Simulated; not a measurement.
# S2TlCo2, a composed functional: a self-consistent calculation at fixed positions

Program: an electronic-structure code (development build), plane waves with its own PAW datasets. The cell is a slab in vacuum. It was generated, and needn't be a real material.

## Input

Lengths are in Å, energies in eV and positions fractional. Keys for the starting density, mixing and convergence are left out.

```yaml
crystal:
  lattice:
    - [3.764055, 0.0, 0.0]
    - [2.117926, -6.568542, 0.0]
    - [0.0, 0.0, 16.026794]
  atoms:
    - { symbol: S, position: [0.23541, 0.381717, 0.147147] }
    - { symbol: S, position: [0.582505, 0.824459, 0.210564] }
    - { symbol: Tl, position: [0.004745, 0.020758, 0.064299] }
    - { symbol: Co, position: [0.730262, 0.5754, 0.124105] }
    - { symbol: Co, position: [0.21254, 0.526752, 0.00542] }
kpoints:
  mp_grid: { grid: [5, 3, 1], shift: [0.5, 0.0, 0.0] }
magnetization:
  spin_polarized: false
scf:
  occupations: { method: gaussian, width: 0.0747 }
  lower_state_search: "off"
hamiltonian:
  pseudopotentials: { kind: paw }
  xc: { exchange: r2scan, correlation: pbe }
basis:
  ecutwfc: 500
```

## Result

- Free energy: -23524.7316 eV per cell, -4704.9463 eV per atom (its zero depends on the PAW datasets)
- Energy extrapolated to zero smearing: -23524.7227 eV per cell
- Valence electrons: 59
- k-points at the start of the run: 8
- Spin: not polarised

Electrons near each atom are the smooth valence density's integral over a sphere (radii in Å: S 1.32, Tl 1.40, Co 1.39). The spheres may overlap, only waves up to 11 Å⁻¹ are summed, and the values aren't ionic charges.

| Atom | Electrons |
|---|---|
| S 1 | 5.42 |
| S 2 | 5.15 |
| Tl 3 | 11.12 |
| Co 4 | 16.87 |
| Co 5 | 16.03 |

Long-wave Fourier components of the smooth valence density, as the integral over the cell of the density times exp(-iG·r), in electrons:

| h k l | d, Å | Re | Im |
|---|---|---|---|
| 0 0 1 | 16.027 | 45.2 | -27.8 |
| 0 0 2 | 8.013 | 18.1 | -33.5 |
| 0 1 0 | 6.569 | -20.0 | 9.57 |
| 0 1 1 | 6.078 | -10.7 | 12.3 |
| 0 1 -1 | 6.078 | -23.2 | -1.38 |
| 0 0 3 | 5.342 | 0.90 | -20.6 |
| 0 1 2 | 5.080 | -3.79 | 8.41 |
| 0 1 -2 | 5.080 | -14.1 | -10.6 |
| 0 1 3 | 4.145 | -0.24 | 2.16 |
| 0 1 -3 | 4.145 | -1.00 | -7.16 |
| 0 0 4 | 4.007 | -1.44 | -6.20 |
| 1 1 0 | 3.651 | -2.89 | -0.15 |
| 1 0 0 | 3.582 | 7.12 | -1.56 |
| 1 1 1 | 3.560 | -7.99 | 8.92 |

This state isn't known to be the ground state. Spin polarisation was switched off, and a magnetic state may lie much lower.
